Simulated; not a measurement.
# W2Nd, r2SCANh: a self-consistent calculation at fixed positions

Program: an electronic-structure code (development build), plane waves with its own PAW datasets. The cell is a known structure type with other elements put in, at an estimated volume. It was generated, and needn't be a real material.

## Input

Lengths are in Å, energies in eV and positions fractional. Keys for the starting density, mixing and convergence are left out.

```yaml
crystal:
  lattice:
    - [4.515242, 0.0, 0.0]
    - [-2.257621, 3.910316, 0.0]
    - [0.0, 0.0, 3.240957]
  atoms:
    - { symbol: W, position: [0.3333, 0.6667, 0.46] }
    - { symbol: W, position: [0.6667, 0.3333, 0.54] }
    - { symbol: Nd, position: [0.0, 0.0, 0.0] }
kpoints:
  mp_grid: { grid: [3, 3, 3], shift: [0, 0, 0] }
magnetization:
  spin_polarized: false
scf:
  occupations: { method: cold, width: 0.0129 }
hamiltonian:
  pseudopotentials: { kind: paw }
  xc: r2scanh
basis:
  ecutwfc: 500
```

## Result

The hybrid ran on the mesh above. Its free energy and density were then corrected to a 5×5×6 mesh, by adding the change that an r2SCAN run showed between the two meshes.

- Free energy: -28129.2779 eV per cell, -9376.4260 eV per atom (its zero depends on the PAW datasets)
- Valence electrons: 42
- k-points at the start of the run: 10
- Spin: not polarised

Electrons near each atom are the smooth valence density's integral over a sphere (radii in Å: W 1.40, Nd 1.40). The spheres may overlap, only waves up to 11 Å⁻¹ are summed, and the values aren't ionic charges.

| Atom | Electrons |
|---|---|
| W 1 | 12.63 |
| W 2 | 12.63 |
| Nd 3 | 11.86 |

Long-wave Fourier components of the smooth valence density, as its integral over the cell times exp(-iG·r), in electrons:

| h k l | d, Å | Re | Im |
|---|---|---|---|
| 1 0 0 | 3.910 | -0.75 | 0.00 |
| 0 1 0 | 3.910 | -0.75 | 0.00 |
| 1 -1 0 | 3.910 | -0.77 | 0.00 |
| 0 0 1 | 3.241 | -8.42 | 0.00 |
| 1 0 1 | 2.495 | 8.08 | 0.00 |
| 1 0 -1 | 2.495 | 12.9 | 0.00 |
| 0 1 1 | 2.495 | 12.9 | 0.00 |
| 0 1 -1 | 2.495 | 8.08 | 0.00 |
| 1 -1 1 | 2.495 | 13.0 | 0.00 |
| 1 -1 -1 | 2.495 | 8.07 | 0.00 |
| 1 1 0 | 2.258 | 13.7 | 0.00 |
| 2 -1 0 | 2.258 | 13.7 | 0.00 |
| 1 -2 0 | 2.258 | 13.7 | 0.00 |
| 2 0 0 | 1.955 | -0.55 | 0.00 |

This state isn't known to be the ground state.
